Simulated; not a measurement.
# RbCd4As3, revPBE: a self-consistent calculation at fixed positions

Program: an electronic-structure code (development build), plane waves with its own PAW datasets. The cell is strained, with displaced atoms. It was generated, and needn't be a real material.

## Input

Lengths are in Å, energies in eV and positions fractional. Keys for the starting density, mixing and convergence are left out.

```yaml
crystal:
  lattice:
    - [4.405688, 0.100638, 0.095837]
    - [-2.115689, 3.89946, -0.035207]
    - [-1.910057, 1.306668, 12.687729]
  atoms:
    - { symbol: Rb, position: [0.482392, 0.541072, 0.528607] }
    - { symbol: Cd, position: [0.10064, 0.866791, 0.293529] }
    - { symbol: Cd, position: [0.822331, 0.032245, 0.747982] }
    - { symbol: Cd, position: [0.258965, 0.619025, 0.939801] }
    - { symbol: Cd, position: [0.659355, 0.318724, 0.092354] }
    - { symbol: As, position: [0.245226, 0.823353, 0.716674] }
    - { symbol: As, position: [0.761834, 0.189302, 0.300167] }
    - { symbol: As, position: [0.915662, 0.038034, 0.965531] }
kpoints:
  mp_grid: { grid: [5, 5, 2], shift: [0.0, 0.0, 0.5] }
magnetization:
  spin_polarized: false
scf:
  occupations: { method: fermi_dirac }
  lower_state_search: "off"
hamiltonian:
  pseudopotentials: { kind: paw }
  xc: revpbe
basis:
  ecutwfc: 420
```

## Result

- Free energy: -50894.2591 eV per cell, -6361.7824 eV per atom (its zero depends on the PAW datasets)
- Energy extrapolated to zero smearing: -50894.2415 eV per cell
- Valence electrons: 134
- k-points at the start of the run: 25
- Spin: not polarised

Electrons near each atom are the smooth valence density's integral over a sphere (radii in Å: Rb 1.40, Cd 1.40, As 1.40). The spheres may overlap, only waves up to 11 Å⁻¹ are summed, and the values aren't ionic charges.

| Atom | Electrons |
|---|---|
| Rb 1 | 7.47 |
| Cd 2 | 18.82 |
| Cd 3 | 18.96 |
| Cd 4 | 18.88 |
| Cd 5 | 18.65 |
| As 6 | 14.27 |
| As 7 | 14.14 |
| As 8 | 14.22 |

Long-wave Fourier components of the smooth valence density, as its integral over the cell times exp(-iG·r), in electrons:

| h k l | d, Å | Re | Im |
|---|---|---|---|
| 0 0 1 | 12.723 | 27.2 | 2.34 |
| 0 0 2 | 6.361 | -17.6 | 10.4 |
| 0 0 3 | 4.241 | 38.3 | 1.18 |
| 0 1 0 | 3.924 | 23.4 | 3.10 |
| 1 0 0 | 3.914 | 16.0 | 7.59 |
| 0 1 1 | 3.869 | -22.7 | -0.97 |
| 1 0 -1 | 3.808 | -7.92 | 4.23 |
| 1 -1 -1 | 3.741 | 24.8 | 3.83 |
| 1 -1 0 | 3.724 | -19.9 | 7.98 |
| 1 0 1 | 3.677 | 14.6 | 3.68 |
| 0 1 -1 | 3.641 | 11.9 | -14.5 |
| 0 1 2 | 3.513 | -49.0 | 3.24 |
| 1 -1 -2 | 3.468 | 32.2 | 9.64 |
| 1 0 -2 | 3.430 | -29.7 | -24.3 |

This state isn't known to be the ground state.
